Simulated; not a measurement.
# PdAl2, a composed functional: a self-consistent calculation at fixed positions

Program: an electronic-structure code (development build), plane waves with its own PAW datasets. The cell is a known structure type with other elements put in, at an estimated volume. It was generated, and needn't be a real material.

## Input

Lengths are in Å, energies in eV and positions fractional. Keys for the starting density, mixing and convergence are left out.

```yaml
crystal:
  lattice:
    - [0.0, 2.907334, 2.907334]
    - [2.907334, 0.0, 2.907334]
    - [2.907334, 2.907334, 0.0]
  atoms:
    - { symbol: Pd, position: [0.0, 0.0, 0.0] }
    - { symbol: Al, position: [0.25, 0.25, 0.25] }
    - { symbol: Al, position: [0.75, 0.75, 0.75] }
kpoints:
  mp_grid: { grid: [5, 5, 5], shift: [0.0, 0.0, 0.0] }
magnetization:
  spin_polarized: false
scf:
  occupations: { method: fermi_dirac }
  lower_state_search: "off"
hamiltonian:
  pseudopotentials: { kind: paw }
  xc: { exchange: r2scan, correlation: pbesol }
basis:
  ecutwfc: 500
```

## Result

- Free energy: -8080.4546 eV per cell, -2693.4849 eV per atom (its zero depends on the PAW datasets)
- Energy extrapolated to zero smearing: -8080.4269 eV per cell
- Valence electrons: 24
- k-points at the start of the run: 10
- Spin: not polarised

Electrons near each atom are the smooth valence density's integral over a sphere (radii in Å: Pd 1.40, Al 1.40). The spheres may overlap, only waves up to 11 Å⁻¹ are summed, and the values aren't ionic charges.

| Atom | Electrons |
|---|---|
| Pd 1 | 17.80 |
| Al 2 | 2.31 |
| Al 3 | 2.31 |

Long-wave Fourier components of the smooth valence density, as its integral over the cell times exp(-iG·r), in electrons:

| h k l | d, Å | Re | Im |
|---|---|---|---|
| 0 1 0 | 3.357 | 12.7 | 0.00 |
| 1 0 0 | 3.357 | 12.7 | 0.00 |
| 1 1 1 | 3.357 | 12.7 | 0.00 |
| 0 0 1 | 3.357 | 12.7 | 0.00 |
| 0 1 1 | 2.907 | 10.5 | 0.00 |
| 1 0 1 | 2.907 | 10.5 | 0.00 |
| 1 1 0 | 2.907 | 10.5 | 0.00 |
| 0 1 -1 | 2.056 | 7.38 | 0.00 |
| 1 0 -1 | 2.056 | 7.38 | 0.00 |
| 1 1 2 | 2.056 | 7.38 | 0.00 |
| 1 2 1 | 2.056 | 7.38 | 0.00 |
| 1 -1 0 | 2.056 | 7.38 | 0.00 |
| 2 1 1 | 2.056 | 7.38 | 0.00 |
| 1 2 2 | 1.753 | 5.80 | 0.00 |

This state isn't known to be the ground state.
